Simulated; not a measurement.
# Eu3Ga8, BLYP +U: a self-consistent calculation at fixed positions

Program: an electronic-structure code (development build), plane waves with its own PAW datasets. The cell matches entry 1525484 of the Crystallography Open Database, at 0.984 times its volume per atom.

## Input

Lengths are in Å, energies in eV and positions fractional. Keys for the starting density, mixing and convergence are left out.

```yaml
crystal:
  lattice:
    - [-2.18430107, 2.18131705, 12.86410095]
    - [2.18430107, -2.18131705, 12.86410095]
    - [2.18430107, 2.18131705, -12.86410095]
  atoms:
    - { symbol: Eu, position: [0.0, 0.0, 0.0] }
    - { symbol: Ga, position: [0.095, 0.595, 0.5] }
    - { symbol: Ga, position: [0.905, 0.405, 0.5] }
    - { symbol: Eu, position: [0.352, 0.852, 0.5] }
    - { symbol: Eu, position: [0.648, 0.148, 0.5] }
    - { symbol: Ga, position: [0.453, 0.453, 0.0] }
    - { symbol: Ga, position: [0.547, 0.547, 0.0] }
    - { symbol: Ga, position: [0.19, 0.69, 0.5] }
    - { symbol: Ga, position: [0.81, 0.31, 0.5] }
    - { symbol: Ga, position: [0.249, 0.249, 0.0] }
    - { symbol: Ga, position: [0.751, 0.751, 0.0] }
kpoints:
  mp_grid: { grid: [4, 4, 6], shift: [0.5, 0.5, 0.0] }
magnetization:
  spin_polarized: false
scf:
  occupations: { method: fermi_dirac }
hamiltonian:
  pseudopotentials: { kind: paw }
  xc: blyp
  hubbard:
    projectors: all-electron-ortho-atomic
    sites: [{ species: Eu, l: f, u_eff: 2.53 }]
basis:
  ecutwfc: 420
```

## Result

- Free energy: -56688.6645 eV per cell, -5153.5150 eV per atom (its zero depends on the PAW datasets)
- Energy extrapolated to zero smearing: -56688.4569 eV per cell
- Valence electrons: 155
- k-points at the start of the run: 48
- Spin: not polarised

Electrons near each atom are the smooth valence density's integral over a sphere (radii in Å: Eu 1.40, Ga 1.40). The spheres may overlap, only waves up to 11 Å⁻¹ are summed, and the values aren't ionic charges.

| Atom | Electrons |
|---|---|
| Eu 1 | 14.69 |
| Ga 2 | 12.21 |
| Ga 3 | 12.21 |
| Eu 4 | 14.69 |
| Eu 5 | 14.69 |
| Ga 6 | 12.23 |
| Ga 7 | 12.23 |
| Ga 8 | 12.22 |
| Ga 9 | 12.22 |
| Ga 10 | 12.07 |
| Ga 11 | 12.07 |

Eigenvalues of the Hubbard occupation matrices (for one spin):

- Eu 1 4f: 0.00 0.01 0.01 0.22 0.99 1.00 1.00
- Eu 4 4f: 0.01 0.01 0.01 0.26 0.99 1.00 1.00
- Eu 5 4f: 0.01 0.01 0.01 0.26 0.99 1.00 1.00

Long-wave Fourier components of the smooth valence density, as its integral over the cell times exp(-iG·r), in electrons:

| h k l | d, Å | Re | Im |
|---|---|---|---|
| 1 1 -1 | 12.864 | -6.38 | 0.00 |
| 2 2 -2 | 6.432 | 6.99 | 0.00 |
| 1 0 -1 | 4.307 | -18.7 | 0.00 |
| 0 1 0 | 4.307 | -18.7 | 0.00 |
| 0 1 -1 | 4.301 | 2.82 | 0.00 |
| 1 0 0 | 4.301 | 2.82 | 0.00 |
| 3 3 -3 | 4.288 | -0.25 | 0.00 |
| 2 1 -2 | 3.893 | -0.49 | 0.00 |
| 1 2 -1 | 3.893 | -0.49 | 0.00 |
| 1 2 -2 | 3.888 | -3.22 | 0.00 |
| 2 1 -1 | 3.888 | -3.22 | 0.00 |
| 3 2 -3 | 3.330 | 8.59 | 0.00 |
| 2 3 -2 | 3.330 | 8.58 | 0.00 |
| 2 3 -3 | 3.328 | 9.74 | 0.00 |

This state isn't known to be the ground state.
